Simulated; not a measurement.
# Hg2Nd2, LDA: a self-consistent calculation at fixed positions

Program: an electronic-structure code (development build), plane waves with its own PAW datasets. The cell is strained, with displaced atoms. It was generated, and needn't be a real material.

## Input

Lengths are in Å, energies in eV and positions fractional. Keys for the starting density, mixing and convergence are left out.

```yaml
crystal:
  lattice:
    - [3.849627, -0.004204, -3.876028]
    - [-0.007989, 3.867091, -0.003784]
    - [3.874602, -0.011773, 3.901003]
  atoms:
    - { symbol: Hg, position: [0.97495, 0.986217, 0.027044] }
    - { symbol: Hg, position: [0.499418, 0.984815, 0.533584] }
    - { symbol: Nd, position: [0.980414, 0.43901, 0.521647] }
    - { symbol: Nd, position: [0.478302, 0.507032, 0.999955] }
kpoints:
  mp_grid: { grid: [4, 5, 4], shift: [0.0, 0.0, 0.5] }
magnetization:
  spin_polarized: false
scf:
  occupations: { method: fermi_dirac, width: 0.0195 }
  lower_state_search: "off"
hamiltonian:
  pseudopotentials: { kind: paw }
  xc: lda
basis:
  ecutwfc: 420
```

## Result

- Free energy: -41330.7621 eV per cell, -10332.6905 eV per atom (its zero depends on the PAW datasets)
- Energy extrapolated to zero smearing: -41330.6954 eV per cell
- Valence electrons: 68
- k-points at the start of the run: 40
- Spin: not polarised

Electrons near each atom are the smooth valence density's integral over a sphere (radii in Å: Hg 1.40, Nd 1.40). The spheres may overlap, only waves up to 11 Å⁻¹ are summed, and the values aren't ionic charges.

| Atom | Electrons |
|---|---|
| Hg 1 | 18.64 |
| Hg 2 | 18.65 |
| Nd 3 | 11.48 |
| Nd 4 | 11.47 |

Long-wave Fourier components of the smooth valence density, as the integral over the cell of the density times exp(-iG·r), in electrons:

| h k l | d, Å | Re | Im |
|---|---|---|---|
| 0 0 1 | 5.498 | 0.23 | 2.17 |
| 1 0 0 | 5.463 | -0.19 | 2.50 |
| 1 0 -1 | 3.888 | 12.1 | 4.66 |
| 0 1 0 | 3.867 | 13.4 | -0.10 |
| 1 0 1 | 3.862 | 12.6 | -4.33 |
| 0 1 -1 | 3.170 | -0.74 | 3.18 |
| 1 -1 0 | 3.159 | 0.14 | 5.16 |
| 0 1 1 | 3.157 | -0.16 | 2.43 |
| 1 1 0 | 3.154 | 0.53 | -0.90 |
| 0 0 2 | 2.749 | 32.8 | -10.1 |
| 1 1 -1 | 2.745 | 31.9 | 12.2 |
| 1 -1 -1 | 2.739 | 34.0 | 4.42 |
| 1 -1 1 | 2.738 | 33.4 | -5.75 |
| 2 0 0 | 2.731 | 33.5 | 6.59 |

This state isn't known to be the ground state. Spin polarisation was switched off, and a magnetic state may lie much lower.
